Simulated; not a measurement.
# Sr2Ca4, r2SCAN0: a self-consistent calculation at fixed positions

Program: an electronic-structure code (development build), plane waves with its own PAW datasets. The cell is a known structure type with other elements put in, at an estimated volume. It was generated, and needn't be a real material.

## Input

Lengths are in Å, energies in eV and positions fractional. Keys for the starting density, mixing and convergence are left out.

```yaml
crystal:
  lattice:
    - [-2.554345, 4.070104, 4.474995]
    - [5.10869, 0.0, 0.0]
    - [2.554345, 4.070104, -4.474995]
  atoms:
    - { symbol: Sr, position: [0.8, 0.55, 0.7] }
    - { symbol: Sr, position: [0.2, 0.45, 0.3] }
    - { symbol: Ca, position: [0.22, 0.16, 0.9] }
    - { symbol: Ca, position: [0.6, 0.16, 0.28] }
    - { symbol: Ca, position: [0.78, 0.84, 0.1] }
    - { symbol: Ca, position: [0.4, 0.84, 0.72] }
kpoints:
  mp_grid: { grid: [2, 3, 2], shift: [0, 0, 0] }
magnetization:
  spin_polarized: false
scf:
  occupations: { method: fermi_dirac }
hamiltonian:
  pseudopotentials: { kind: paw }
  xc: r2scan0
basis:
  ecutwfc: 500
```

## Result

The hybrid ran on the mesh above. Its free energy and density were then corrected to a 3×4×3 mesh, by adding the change that an r2SCAN run showed between the two meshes.

- Free energy: -14390.4336 eV per cell, -2398.4056 eV per atom (its zero depends on the PAW datasets)
- Valence electrons: 60
- k-points at the start of the run: 6
- Spin: not polarised

Electrons near each atom are the smooth valence density's integral over a sphere (radii in Å: Sr 1.40, Ca 1.40). The spheres may overlap, only waves up to 11 Å⁻¹ are summed, and the values aren't ionic charges.

| Atom | Electrons |
|---|---|
| Sr 1 | 8.08 |
| Sr 2 | 8.08 |
| Ca 3 | 8.55 |
| Ca 4 | 8.55 |
| Ca 5 | 8.55 |
| Ca 6 | 8.55 |

Long-wave Fourier components of the smooth valence density, as its integral over the cell times exp(-iG·r), in electrons:

| h k l | d, Å | Re | Im |
|---|---|---|---|
| 0 0 1 | 6.022 | 5.49 | 0.00 |
| 1 0 0 | 6.022 | -5.49 | 0.00 |
| 1 0 -1 | 4.475 | -1.50 | 0.00 |
| 0 1 0 | 4.437 | 2.85 | 0.00 |
| 1 -1 -1 | 4.437 | 2.86 | 0.00 |
| 1 0 1 | 4.070 | 7.47 | 0.00 |
| 0 1 -1 | 3.111 | 12.9 | 0.00 |
| 1 1 0 | 3.111 | -12.9 | 0.00 |
| 1 -1 -2 | 3.111 | 12.9 | 0.00 |
| 2 -1 -1 | 3.111 | -12.9 | 0.00 |
| 0 0 2 | 3.011 | -14.1 | 0.00 |
| 2 0 0 | 3.011 | -14.1 | 0.00 |
| 0 1 2 | 2.999 | 17.1 | 0.00 |
| 1 1 1 | 2.999 | 17.1 | 0.00 |

This state isn't known to be the ground state.
